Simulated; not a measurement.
# NiTe, r2SCAN: a self-consistent calculation at fixed positions

Program: an electronic-structure code (development build), plane waves with its own PAW datasets. The cell is a known structure type with other elements put in, at an estimated volume. It was generated, and needn't be a real material.

## Input

Lengths are in Å, energies in eV and positions fractional. Keys for the starting density, mixing and convergence are left out.

```yaml
crystal:
  lattice:
    - [0.0, 3.05410411, 3.05410411]
    - [3.05410411, 0.0, 3.05410411]
    - [3.05410411, 3.05410411, 0.0]
  atoms:
    - { symbol: Ni, position: [0.0, 0.0, 0.0], spin: 2.0 }
    - { symbol: Te, position: [0.25, 0.25, 0.25] }
kpoints:
  mp_grid: { grid: [5, 5, 5], shift: [0.0, 0.0, 0.0] }
magnetization:
  spin_polarized: true
scf:
  occupations: { method: fermi_dirac }
hamiltonian:
  pseudopotentials: { kind: paw }
  xc: r2scan
basis:
  ecutwfc: 500
```

## Result

- Free energy: -12839.8692 eV per cell, -6419.9346 eV per atom (its zero depends on the PAW datasets)
- Energy extrapolated to zero smearing: -12839.8282 eV per cell
- Valence electrons: 34
- k-points at the start of the run: 63 (the crystal's symmetry wasn't imposed)
- Spin: collinear
- Total spin moment of the cell: about 1.1 μB

Electrons near each atom are the smooth valence density's integral over a sphere (radii in Å: Ni 1.38, Te 1.40). The spheres may overlap, only waves up to 11 Å⁻¹ are summed, and the values aren't ionic charges. The spin moments are the program's own, from other spheres that don't overlap.

| Atom | Electrons | Spin moment, μB |
|---|---|---|
| Ni 1 | 17.25 | 0.91 |
| Te 2 | 14.12 | 0.10 |

Long-wave Fourier components of the smooth valence density, as the integral over the cell of the density times exp(-iG·r), in electrons:

| h k l | d, Å | Re | Im |
|---|---|---|---|
| 0 0 1 | 3.527 | 14.5 | -10.6 |
| 0 1 0 | 3.527 | 14.5 | -10.6 |
| 1 0 0 | 3.527 | 14.5 | -10.6 |
| 1 1 1 | 3.527 | 14.5 | 10.6 |
| 0 1 1 | 3.054 | 4.17 | 0.00 |
| 1 0 1 | 3.054 | 4.17 | 0.00 |
| 1 1 0 | 3.054 | 4.17 | 0.00 |
| 1 2 1 | 2.160 | 17.7 | 0.00 |
| 2 1 1 | 2.160 | 17.7 | 0.00 |
| 0 1 -1 | 2.160 | 17.7 | 0.00 |
| 1 0 -1 | 2.160 | 17.7 | 0.00 |
| 1 1 2 | 2.160 | 17.7 | 0.00 |
| 1 -1 0 | 2.160 | 17.7 | 0.00 |
| 0 1 2 | 1.842 | 9.77 | 5.29 |

This state isn't known to be the ground state.
